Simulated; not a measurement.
# N2Nb2, revPBE0: a self-consistent calculation at fixed positions

Program: an electronic-structure code (development build), plane waves with its own PAW datasets. The cell is strained, with displaced atoms. It was generated, and needn't be a real material.

## Input

Lengths are in Å, energies in eV and positions fractional. Keys for the starting density, mixing and convergence are left out.

```yaml
crystal:
  lattice:
    - [2.880877, -0.008119, 0.0225]
    - [-1.44747, 2.539979, -0.02134]
    - [0.041997, -0.021746, 5.518088]
  atoms:
    - { symbol: "N", position: [0.975924, 0.008708, 0.994339] }
    - { symbol: "N", position: [0.0246, 0.011803, 0.48413] }
    - { symbol: Nb, position: [0.334116, 0.688634, 0.23929] }
    - { symbol: Nb, position: [0.680433, 0.327646, 0.759992] }
kpoints:
  mp_grid: { grid: [5, 5, 2], shift: [0, 0, 0] }
magnetization:
  spin_polarized: false
scf:
  occupations: { method: fermi_dirac }
hamiltonian:
  pseudopotentials: { kind: paw }
  xc: revpbe0
basis:
  ecutwfc: 420
```

## Result

The hybrid ran on the mesh above. Its free energy and density were then corrected to a 7×7×3 mesh, by adding the change that a revPBE run showed between the two meshes.

- Free energy: -9889.0033 eV per cell, -2472.2508 eV per atom (its zero depends on the PAW datasets)
- Valence electrons: 36
- k-points at the start of the run: 26
- Spin: not polarised

Electrons near each atom are the smooth valence density's integral over a sphere (radii in Å: N 1.02, Nb 1.40). The spheres may overlap, only waves up to 11 Å⁻¹ are summed, and the values aren't ionic charges.

| Atom | Electrons |
|---|---|
| N 1 | 5.26 |
| N 2 | 5.11 |
| Nb 3 | 12.01 |
| Nb 4 | 11.91 |

Long-wave Fourier components of the smooth valence density, as its integral over the cell times exp(-iG·r), in electrons:

| h k l | d, Å | Re | Im |
|---|---|---|---|
| 0 0 1 | 5.518 | 1.36 | -0.29 |
| 0 0 2 | 2.759 | -6.03 | 0.82 |
| 0 1 0 | 2.536 | 1.18 | -0.13 |
| 1 -1 0 | 2.511 | -0.85 | 0.35 |
| 1 0 0 | 2.499 | 0.67 | 0.22 |
| 0 1 -1 | 2.311 | -8.75 | 0.68 |
| 1 -1 1 | 2.300 | 6.94 | 0.65 |
| 0 1 1 | 2.297 | 8.19 | -0.52 |
| 1 0 1 | 2.284 | -8.46 | 1.02 |
| 1 -1 -1 | 2.271 | -7.57 | 0.89 |
| 1 0 -1 | 2.268 | 7.84 | 0.59 |
| 0 1 -2 | 1.874 | 5.64 | -0.86 |
| 1 -1 2 | 1.873 | 8.20 | 0.77 |
| 1 0 2 | 1.861 | 5.85 | 0.45 |

This state isn't known to be the ground state.
